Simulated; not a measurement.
# Hf4Si4Pd4, PBEsol: a self-consistent calculation at fixed positions

Program: an electronic-structure code (development build), plane waves with its own PAW datasets. The cell is a slab in vacuum. It was generated, and needn't be a real material.

## Input

Lengths are in Å, energies in eV and positions fractional. Keys for the starting density, mixing and convergence are left out.

```yaml
crystal:
  lattice:
    - [3.769006, 0.0, 0.0]
    - [-0.109436, -6.507506, 0.0]
    - [0.0, 0.0, 23.39072786]
  atoms:
    - { symbol: Hf, position: [0.242786, 0.997394, 0.63660815] }
    - { symbol: Hf, position: [0.761215, 0.452436, 0.47789505] }
    - { symbol: Hf, position: [0.247784, 0.525659, 0.36339186] }
    - { symbol: Hf, position: [0.750482, 0.950828, 0.52070679] }
    - { symbol: Si, position: [0.254277, 0.752229, 0.46248214] }
    - { symbol: Si, position: [0.749244, 0.704957, 0.62017254] }
    - { symbol: Si, position: [0.248644, 0.242195, 0.53846355] }
    - { symbol: Si, position: [0.745112, 0.228808, 0.37800291] }
    - { symbol: Pd, position: [0.253557, 0.133873, 0.44100372] }
    - { symbol: Pd, position: [0.736877, 0.328784, 0.59704585] }
    - { symbol: Pd, position: [0.237387, 0.625302, 0.56159151] }
    - { symbol: Pd, position: [0.745382, 0.850853, 0.40123269] }
kpoints:
  mp_grid: { grid: [5, 3, 1], shift: [0.0, 0.0, 0.0] }
magnetization:
  spin_polarized: false
scf:
  occupations: { method: gaussian, width: 0.0208 }
  lower_state_search: "off"
hamiltonian:
  pseudopotentials: { kind: paw }
  xc: pbesol
efield:
  axis: 3
  dipole_correction: true
  amplitude: 0.246
basis:
  ecutwfc: 420
```

## Result

- Free energy: -92508.5702 eV per cell, -7709.0475 eV per atom (its zero depends on the PAW datasets)
- Energy extrapolated to zero smearing: -92508.5682 eV per cell
- Valence electrons: 192
- k-points at the start of the run: 8
- Spin: not polarised

Electrons near each atom are the smooth valence density's integral over a sphere (radii in Å: Hf 1.40, Si 1.40, Pd 1.40). The spheres may overlap, only waves up to 11 Å⁻¹ are summed, and the values aren't ionic charges.

| Atom | Electrons |
|---|---|
| Hf 1 | 23.83 |
| Hf 2 | 24.11 |
| Hf 3 | 23.83 |
| Hf 4 | 24.15 |
| Si 5 | 3.95 |
| Si 6 | 3.62 |
| Si 7 | 4.02 |
| Si 8 | 3.51 |
| Pd 9 | 17.68 |
| Pd 10 | 17.52 |
| Pd 11 | 17.69 |
| Pd 12 | 17.47 |

Long-wave Fourier components of the smooth valence density, as its integral over the cell times exp(-iG·r), in electrons:

| h k l | d, Å | Re | Im |
|---|---|---|---|
| 0 0 1 | 23.391 | -160 | -0.19 |
| 0 0 2 | 11.695 | 85.2 | 0.13 |
| 0 0 3 | 7.797 | -9.49 | 0.07 |
| 0 1 0 | 6.508 | 1.22 | 2.47 |
| 0 1 1 | 6.269 | 3.90 | 20.5 |
| 0 1 -1 | 6.269 | -5.87 | -22.9 |
| 0 0 4 | 5.848 | -29.9 | -0.12 |
| 0 1 2 | 5.686 | -5.50 | -26.0 |
| 0 1 -2 | 5.686 | 6.29 | 22.8 |
| 0 1 3 | 4.996 | 1.05 | 8.72 |
| 0 1 -3 | 4.996 | -0.60 | -1.37 |
| 0 0 5 | 4.678 | 25.3 | -0.20 |
| 0 1 4 | 4.350 | 9.10 | 17.1 |
| 0 1 -4 | 4.350 | -10.0 | -23.8 |

This state isn't known to be the ground state.
